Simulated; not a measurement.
# Fe2Ti2O6, r2SCAN +U: a self-consistent calculation at fixed positions

Program: an electronic-structure code (development build), plane waves with its own PAW datasets. The cell is a slab in vacuum. It was generated, and needn't be a real material.

## Input

Lengths are in Å, energies in eV and positions fractional. Keys for the starting density, mixing and convergence are left out.

```yaml
crystal:
  lattice:
    - [5.034596, 0.0, 0.0]
    - [-2.465384, 4.329621, 0.0]
    - [0.0, 0.0, 21.07843099]
  atoms:
    - { symbol: Fe, position: [0.34031, 0.676241, 0.40325582], spin: 4.0 }
    - { symbol: Fe, position: [0.350799, 0.697594, 0.59674418], spin: -4.0 }
    - { symbol: Ti, position: [0.994694, 0.992997, 0.48632813], spin: 1.0 }
    - { symbol: Ti, position: [0.664974, 0.334588, 0.51381752], spin: -1.0 }
    - { symbol: O, position: [0.315154, 0.056125, 0.55109595] }
    - { symbol: O, position: [0.97919, 0.314477, 0.55409946] }
    - { symbol: O, position: [0.702542, 0.680613, 0.55028229] }
    - { symbol: O, position: [0.363507, 0.329558, 0.44581157] }
    - { symbol: O, position: [0.679355, 0.04283, 0.44902459] }
    - { symbol: O, position: [0.97284, 0.648516, 0.44666397] }
kpoints:
  mp_grid: { grid: [4, 4, 1], shift: [0.0, 0.0, 0.0] }
magnetization:
  spin_polarized: true
scf:
  occupations: { method: fermi_dirac }
hamiltonian:
  pseudopotentials: { kind: paw }
  xc: r2scan
  hubbard:
    projectors: all-electron-ortho-atomic
    sites:
      - { species: Fe, l: d, u: 3.22, j: 0.95 }
      - { species: Ti, l: d, u: 2.11, j: 0.55 }
efield:
  axis: 3
  dipole_correction: true
  amplitude: -0.011
basis:
  ecutwfc: 500
```

## Result

- Free energy: -17393.7781 eV per cell, -1739.3778 eV per atom (its zero depends on the PAW datasets)
- Energy extrapolated to zero smearing: -17393.7780 eV per cell
- Valence electrons: 92
- k-points at the start of the run: 10
- Spin: collinear
- Total spin moment of the cell: about 0.0 μB

Electrons near each atom are the smooth valence density's integral over a sphere (radii in Å: Fe 1.40, Ti 1.40, O 0.95). The spheres may overlap, only waves up to 11 Å⁻¹ are summed, and the values aren't ionic charges. The spin moments are the program's own, from other spheres that don't overlap.

| Atom | Electrons | Spin moment, μB |
|---|---|---|
| Fe 1 | 15.19 | 3.34 |
| Fe 2 | 14.93 | -3.40 |
| Ti 3 | 11.82 | 0.02 |
| Ti 4 | 12.43 | 0.00 |
| O 5 | 5.80 | -0.04 |
| O 6 | 5.74 | -0.06 |
| O 7 | 5.80 | -0.04 |
| O 8 | 5.73 | 0.06 |
| O 9 | 5.77 | 0.04 |
| O 10 | 5.76 | 0.04 |

Long-wave Fourier components of the smooth valence density, as its integral over the cell times exp(-iG·r), in electrons:

| h k l | d, Å | Re | Im |
|---|---|---|---|
| 0 0 1 | 21.078 | -83.6 | -0.12 |
| 0 0 2 | 10.539 | 61.3 | 0.18 |
| 0 0 3 | 7.026 | -32.4 | -0.17 |
| 0 0 4 | 5.270 | 5.68 | 0.08 |
| 1 0 0 | 4.375 | -9.36 | -11.1 |
| 1 -1 0 | 4.330 | -8.02 | 10.8 |
| 0 1 0 | 4.330 | -5.72 | 13.0 |
| 1 0 1 | 4.284 | 6.08 | 6.58 |
| 1 0 -1 | 4.284 | 7.53 | 8.05 |
| 1 -1 1 | 4.241 | 6.20 | -7.76 |
| 1 -1 -1 | 4.241 | 4.94 | -6.27 |
| 0 1 1 | 4.241 | 4.30 | -8.71 |
| 0 1 -1 | 4.241 | 3.45 | -9.23 |
| 0 0 5 | 4.216 | 12.4 | 0.08 |

This state isn't known to be the ground state.
